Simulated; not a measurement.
# Be4HgP2, PBE: a self-consistent calculation at fixed positions

Program: an electronic-structure code (development build), plane waves with its own PAW datasets. The cell is a known structure type with other elements put in, then strained and with its atoms displaced. It was generated, and needn't be a real material.

## Input

Lengths are in Å, energies in eV and positions fractional. Keys for the starting density, mixing and convergence are left out.

```yaml
crystal:
  lattice:
    - [4.082778, 0.118315, 0.002923]
    - [-1.938925, 3.717612, -0.074617]
    - [-0.063358, -2.660918, 7.35881]
  atoms:
    - { symbol: Be, position: [0.176908, 0.388642, 0.61214] }
    - { symbol: Be, position: [0.810382, 0.608729, 0.371056] }
    - { symbol: Hg, position: [0.963524, 0.004095, 0.014634] }
    - { symbol: P, position: [0.071574, 0.186318, 0.270962] }
    - { symbol: P, position: [0.914277, 0.803986, 0.697639] }
    - { symbol: Be, position: [0.414018, 0.816224, 0.195204] }
    - { symbol: Be, position: [0.600734, 0.198712, 0.790946] }
kpoints:
  mp_grid: { grid: [5, 5, 3], shift: [0.5, 0.5, 0.5] }
magnetization:
  spin_polarized: false
scf:
  occupations: { method: cold, width: 0.1489 }
  lower_state_search: "off"
hamiltonian:
  pseudopotentials: { kind: paw }
  xc: pbe
basis:
  ecutwfc: 420
```

## Result

- Free energy: -15687.4455 eV per cell, -2241.0636 eV per atom (its zero depends on the PAW datasets)
- Energy extrapolated to zero smearing: -15687.4437 eV per cell
- Valence electrons: 38
- k-points at the start of the run: 38
- Spin: not polarised

Electrons near each atom are the smooth valence density's integral over a sphere (radii in Å: Be 1.31, Hg 1.40, P 1.39). The spheres may overlap, only waves up to 11 Å⁻¹ are summed, and the values aren't ionic charges.

| Atom | Electrons |
|---|---|
| Be 1 | 1.52 |
| Be 2 | 1.55 |
| Hg 3 | 19.31 |
| P 4 | 5.99 |
| P 5 | 4.68 |
| Be 6 | 1.57 |
| Be 7 | 1.47 |

Long-wave Fourier components of the smooth valence density, as its integral over the cell times exp(-iG·r), in electrons:

| h k l | d, Å | Re | Im |
|---|---|---|---|
| 0 0 1 | 7.306 | 14.9 | -1.95 |
| 0 1 -1 | 3.740 | 17.5 | 0.81 |
| 0 0 2 | 3.653 | 8.55 | -3.60 |
| 1 0 0 | 3.614 | 17.5 | 3.51 |
| 0 1 0 | 3.523 | 15.0 | -0.37 |
| 1 0 -1 | 3.501 | 13.5 | 4.29 |
| 1 -1 0 | 3.450 | 16.0 | 3.56 |
| 1 -1 1 | 3.359 | 14.7 | 2.34 |
| 0 1 -2 | 3.164 | 9.69 | 2.64 |
| 1 0 1 | 3.029 | 9.62 | 1.39 |
| 1 -1 -1 | 2.926 | 8.45 | 4.43 |
| 1 0 -2 | 2.839 | 9.20 | 5.12 |
| 0 1 1 | 2.805 | 10.2 | -1.79 |
| 1 -1 2 | 2.766 | 10.1 | 0.31 |

This state isn't known to be the ground state.
